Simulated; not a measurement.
# OH2, PBE: a self-consistent calculation at fixed positions

Program: an electronic-structure code (development build), plane waves with its own PAW datasets. The system is an isolated atom, molecule or cluster in a periodic box.

## Input

Lengths are in Å, energies in eV and positions fractional. Keys for the starting density, mixing and convergence are left out.

```yaml
crystal:
  lattice:
    - [10.611098, 0.0, 0.0]
    - [0.0, 10.313675, 0.0]
    - [0.0, 0.0, 9.924601]
  atoms:
    - { symbol: O, position: [0.478170067, 0.480366832, 0.471428152] }
    - { symbol: H, position: [0.559071419, 0.453643933, 0.528571848] }
    - { symbol: H, position: [0.440928581, 0.546356067, 0.507706697] }
kpoints:
  mp_grid: { grid: [1, 1, 1], shift: [0.0, 0.0, 0.0] }
magnetization:
  spin_polarized: false
scf:
  occupations: { method: fixed }
  lower_state_search: "off"
hamiltonian:
  pseudopotentials: { kind: paw }
  xc: pbe
basis:
  ecutwfc: 420
```

## Result

- Free energy: -598.6709 eV per cell, -199.5570 eV per atom (its zero depends on the PAW datasets)
- Valence electrons: 8
- k-points at the start of the run: 1
- Spin: not polarised

Electrons near each atom are the smooth valence density's integral over a sphere (radii in Å: O 0.95, H 0.66). The spheres may overlap, only waves up to 11 Å⁻¹ are summed, and the values aren't ionic charges.

| Atom | Electrons |
|---|---|
| O 1 | 5.97 |
| H 2 | 0.83 |
| H 3 | 1.36 |

Long-wave Fourier components of the smooth valence density, as its integral over the cell times exp(-iG·r), in electrons:

| h k l | d, Å | Re | Im |
|---|---|---|---|
| 1 0 0 | 10.611 | -7.61 | -0.87 |
| 0 1 0 | 10.314 | -7.63 | -0.80 |
| 0 0 1 | 9.925 | -7.58 | -0.99 |
| 1 1 0 | 7.396 | 7.24 | 1.60 |
| 1 -1 0 | 7.396 | 7.28 | 0.08 |
| 1 0 1 | 7.248 | 7.05 | 1.80 |
| 1 0 -1 | 7.248 | 7.38 | -0.13 |
| 0 1 1 | 7.151 | 7.14 | 1.71 |
| 0 1 -1 | 7.151 | 7.35 | -0.21 |
| 1 1 1 | 5.930 | -6.62 | -2.41 |
| 1 1 -1 | 5.930 | -7.14 | -0.62 |
| 1 -1 1 | 5.930 | -6.85 | -1.04 |
| 1 -1 -1 | 5.930 | -6.96 | 0.88 |
| 2 0 0 | 5.306 | 6.56 | 1.58 |

This state isn't known to be the ground state.
